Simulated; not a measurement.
# Li4Se2, r2SCAN: a self-consistent calculation at fixed positions

Program: an electronic-structure code (development build), plane waves with its own PAW datasets. The cell is a known structure type with other elements put in, then strained and with its atoms displaced. It was generated, and needn't be a real material.

## Input

Lengths are in Å, energies in eV and positions fractional. Keys for the starting density, mixing and convergence are left out.

```yaml
crystal:
  lattice:
    - [3.857927, -1.2e-05, 8.0e-06]
    - [-1.2e-05, 3.857931, -2.2e-05]
    - [1.4e-05, -3.5e-05, 6.184567]
  atoms:
    - { symbol: Li, position: [0.733251, 0.262749, 0.997535] }
    - { symbol: Li, position: [0.258291, 0.74582, 0.000684] }
    - { symbol: Li, position: [0.254015, 0.24012, 0.640764] }
    - { symbol: Li, position: [0.749401, 0.755127, 0.358397] }
    - { symbol: Se, position: [0.250931, 0.259727, 0.204258] }
    - { symbol: Se, position: [0.746103, 0.745179, 0.794083] }
kpoints:
  mp_grid: { grid: [5, 5, 3], shift: [0.5, 0.5, 0.0] }
magnetization:
  spin_polarized: false
scf:
  occupations: { method: fermi_dirac }
  lower_state_search: "off"
hamiltonian:
  pseudopotentials: { kind: paw }
  xc: r2scan
total_charge: -1
basis:
  ecutwfc: 500
```

## Result

- Free energy: -11775.1359 eV per cell, -1962.5227 eV per atom (its zero depends on the PAW datasets)
- Energy extrapolated to zero smearing: -11775.0954 eV per cell
- Valence electrons: 45
- k-points at the start of the run: 38
- Spin: not polarised

Electrons near each atom are the smooth valence density's integral over a sphere (radii in Å: Li 1.40, Se 1.40). The spheres may overlap, only waves up to 11 Å⁻¹ are summed, and the values aren't ionic charges.

| Atom | Electrons |
|---|---|
| Li 1 | 3.66 |
| Li 2 | 3.65 |
| Li 3 | 2.65 |
| Li 4 | 2.65 |
| Se 5 | 15.36 |
| Se 6 | 15.37 |

Long-wave Fourier components of the smooth valence density, as its integral over the cell times exp(-iG·r), in electrons:

| h k l | d, Å | Re | Im |
|---|---|---|---|
| 0 0 1 | 6.185 | 10.1 | 0.06 |
| 0 1 0 | 3.858 | -1.20 | 0.03 |
| 1 0 0 | 3.858 | -0.80 | -0.01 |
| 0 1 -1 | 3.273 | 18.6 | -0.48 |
| 1 0 1 | 3.273 | -19.7 | -0.36 |
| 1 0 -1 | 3.273 | 18.9 | 0.12 |
| 0 1 1 | 3.273 | -19.8 | 0.28 |
| 0 0 2 | 3.092 | -15.8 | -0.16 |
| 1 -1 0 | 2.728 | 20.5 | 0.23 |
| 1 1 0 | 2.728 | -20.4 | 0.11 |
| 1 -1 1 | 2.496 | 0.61 | 0.02 |
| 1 1 -1 | 2.496 | -1.05 | 0.06 |
| 1 -1 -1 | 2.496 | -0.84 | -0.01 |
| 1 1 1 | 2.496 | 1.37 | 0.04 |

This state isn't known to be the ground state.
